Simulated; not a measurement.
# Sb2Te2I2, r2SCAN: a self-consistent calculation at fixed positions

Program: an electronic-structure code (development build), plane waves with its own PAW datasets. The cell is strained, with displaced atoms. It was generated, and needn't be a real material.

## Input

Lengths are in Å, energies in eV and positions fractional. Keys for the starting density, mixing and convergence are left out.

```yaml
crystal:
  lattice:
    - [7.511919, 0.044368, 0.012539]
    - [0.447455, 5.957195, 3.891825]
    - [-1.168562, -1.035236, 3.910992]
  atoms:
    - { symbol: Sb, position: [0.797551, 0.501365, 0.655799] }
    - { symbol: Sb, position: [0.218701, 0.448944, 0.378181] }
    - { symbol: Te, position: [0.086047, 0.295566, 0.870829] }
    - { symbol: Te, position: [0.905485, 0.769874, 0.033465] }
    - { symbol: I, position: [0.648237, 0.19082, 0.167574] }
    - { symbol: I, position: [0.323216, 0.846339, 0.761152] }
kpoints:
  mp_grid: { grid: [3, 3, 5], shift: [0.5, 0.5, 0.0] }
magnetization:
  spin_polarized: false
scf:
  occupations: { method: fermi_dirac }
  lower_state_search: "off"
hamiltonian:
  pseudopotentials: { kind: paw }
  xc: r2scan
total_charge: 1
basis:
  ecutwfc: 500
```

## Result

- Free energy: -42049.7670 eV per cell, -7008.2945 eV per atom (its zero depends on the PAW datasets)
- Energy extrapolated to zero smearing: -42049.7225 eV per cell
- Valence electrons: 95
- k-points at the start of the run: 23
- Spin: not polarised

Electrons near each atom are the smooth valence density's integral over a sphere (radii in Å: Sb 1.40, Te 1.40, I 1.40). The spheres may overlap, only waves up to 11 Å⁻¹ are summed, and the values aren't ionic charges.

| Atom | Electrons |
|---|---|
| Sb 1 | 13.17 |
| Sb 2 | 13.05 |
| Te 3 | 14.50 |
| Te 4 | 13.92 |
| I 5 | 14.96 |
| I 6 | 14.93 |

Long-wave Fourier components of the smooth valence density, as its integral over the cell times exp(-iG·r), in electrons:

| h k l | d, Å | Re | Im |
|---|---|---|---|
| 1 0 0 | 7.124 | 14.5 | -1.14 |
| 0 1 0 | 6.748 | -13.6 | -5.11 |
| 1 1 0 | 5.345 | -10.8 | 1.33 |
| 1 -1 0 | 4.549 | -16.6 | -2.44 |
| 1 0 -1 | 3.926 | -0.85 | 0.86 |
| 0 1 1 | 3.910 | 2.92 | -0.49 |
| 0 0 1 | 3.838 | 12.1 | 8.77 |
| 1 -1 -1 | 3.805 | -1.56 | 0.38 |
| 2 0 0 | 3.562 | -18.6 | 0.39 |
| 2 1 0 | 3.381 | -26.1 | 2.32 |
| 0 2 0 | 3.374 | -13.2 | 16.5 |
| 1 2 0 | 3.258 | 17.6 | 5.05 |
| 1 1 1 | 3.144 | 34.8 | 3.53 |
| 2 0 -1 | 3.142 | 30.7 | -0.38 |

This state isn't known to be the ground state.
